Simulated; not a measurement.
# S2Pr2F2, PBE: a self-consistent calculation at fixed positions

Program: an electronic-structure code (development build), plane waves with its own PAW datasets. The cell matches entry 1525876 of the Crystallography Open Database, at 1.026 times its volume per atom.

## Input

Lengths are in Å, energies in eV and positions fractional. Keys for the starting density, mixing and convergence are left out.

```yaml
crystal:
  lattice:
    - [3.990869, 0.0, 0.0]
    - [0.0, 3.990869, 0.0]
    - [0.0, 0.0, 6.982029]
  atoms:
    - { symbol: S, position: [0.25, 0.25, 0.6485] }
    - { symbol: S, position: [0.75, 0.75, 0.3515] }
    - { symbol: Pr, position: [0.25, 0.25, 0.231] }
    - { symbol: Pr, position: [0.75, 0.75, 0.769] }
    - { symbol: F, position: [0.75, 0.25, 0.0] }
    - { symbol: F, position: [0.25, 0.75, 0.0] }
kpoints:
  mp_grid: { grid: [5, 5, 3], shift: [0.5, 0.5, 0.5] }
magnetization:
  spin_polarized: false
scf:
  occupations: { method: fermi_dirac, width: 0.0223 }
  lower_state_search: "off"
hamiltonian:
  pseudopotentials: { kind: paw }
  xc: pbe
basis:
  ecutwfc: 420
```

## Result

- Free energy: -17300.2977 eV per cell, -2883.3829 eV per atom (its zero depends on the PAW datasets)
- Energy extrapolated to zero smearing: -17300.2467 eV per cell
- Valence electrons: 52
- k-points at the start of the run: 12
- Spin: not polarised

Electrons near each atom are the smooth valence density's integral over a sphere (radii in Å: S 1.32, Pr 1.40, F 0.96). The spheres may overlap, only waves up to 11 Å⁻¹ are summed, and the values aren't ionic charges.

| Atom | Electrons |
|---|---|
| S 1 | 5.37 |
| S 2 | 5.37 |
| Pr 3 | 10.30 |
| Pr 4 | 10.30 |
| F 5 | 6.71 |
| F 6 | 6.71 |

Long-wave Fourier components of the smooth valence density, as its integral over the cell times exp(-iG·r), in electrons:

| h k l | d, Å | Re | Im |
|---|---|---|---|
| 0 0 1 | 6.982 | 9.67 | 0.00 |
| 0 0 2 | 3.491 | -3.42 | 0.00 |
| 0 1 1 | 3.465 | -7.91 | 0.00 |
| 0 1 -1 | 3.465 | 7.91 | 0.00 |
| 1 0 1 | 3.465 | -7.91 | 0.00 |
| 1 0 -1 | 3.465 | 7.91 | 0.00 |
| 1 1 0 | 2.822 | -4.39 | 0.00 |
| 1 -1 0 | 2.822 | 4.39 | 0.00 |
| 0 1 2 | 2.628 | -6.02 | 0.00 |
| 0 1 -2 | 2.628 | 6.02 | 0.00 |
| 1 0 2 | 2.628 | -6.02 | 0.00 |
| 1 0 -2 | 2.628 | 6.02 | 0.00 |
| 1 1 1 | 2.616 | 11.4 | 0.00 |
| 1 1 -1 | 2.616 | 11.4 | 0.00 |

This state isn't known to be the ground state.
